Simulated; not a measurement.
# NiTi, LDA: a self-consistent calculation at fixed positions

Program: an electronic-structure code (development build), plane waves with its own PAW datasets. The cell is a known structure type with other elements put in, at an estimated volume. It was generated, and needn't be a real material.

## Input

Lengths are in Å, energies in eV and positions fractional. Keys for the starting density, mixing and convergence are left out.

```yaml
crystal:
  lattice:
    - [2.941286, 0.0, 0.0]
    - [0.0, 2.941286, 0.0]
    - [0.0, 0.0, 2.941286]
  atoms:
    - { symbol: Ni, position: [0.0, 0.0, 0.0] }
    - { symbol: Ti, position: [0.5, 0.5, 0.5] }
kpoints:
  mp_grid: { grid: [6, 6, 6], shift: [0.5, 0.5, 0.5] }
magnetization:
  spin_polarized: false
scf:
  occupations: { method: fermi_dirac }
  lower_state_search: "off"
hamiltonian:
  pseudopotentials: { kind: paw }
  xc: lda
basis:
  ecutwfc: 420
```

## Result

- Free energy: -8224.5024 eV per cell, -4112.2512 eV per atom (its zero depends on the PAW datasets)
- Energy extrapolated to zero smearing: -8224.4675 eV per cell
- Valence electrons: 30
- k-points at the start of the run: 10
- Spin: not polarised

Electrons near each atom are the smooth valence density's integral over a sphere (radii in Å: Ni 1.38, Ti 1.40). The spheres may overlap, only waves up to 11 Å⁻¹ are summed, and the values aren't ionic charges.

| Atom | Electrons |
|---|---|
| Ni 1 | 18.02 |
| Ti 2 | 11.35 |

Long-wave Fourier components of the smooth valence density, as its integral over the cell times exp(-iG·r), in electrons:

| h k l | d, Å | Re | Im |
|---|---|---|---|
| 0 0 1 | 2.941 | 6.33 | 0.00 |
| 0 1 0 | 2.941 | 6.33 | 0.00 |
| 1 0 0 | 2.941 | 6.33 | 0.00 |
| 0 1 1 | 2.080 | 15.8 | 0.00 |
| 0 1 -1 | 2.080 | 15.8 | 0.00 |
| 1 0 1 | 2.080 | 15.8 | 0.00 |
| 1 0 -1 | 2.080 | 15.8 | 0.00 |
| 1 1 0 | 2.080 | 15.8 | 0.00 |
| 1 -1 0 | 2.080 | 15.8 | 0.00 |
| 1 1 1 | 1.698 | 5.11 | 0.00 |
| 1 1 -1 | 1.698 | 5.11 | 0.00 |
| 1 -1 1 | 1.698 | 5.11 | 0.00 |
| 1 -1 -1 | 1.698 | 5.11 | 0.00 |
| 0 0 2 | 1.471 | 10.4 | 0.00 |

This state isn't known to be the ground state.
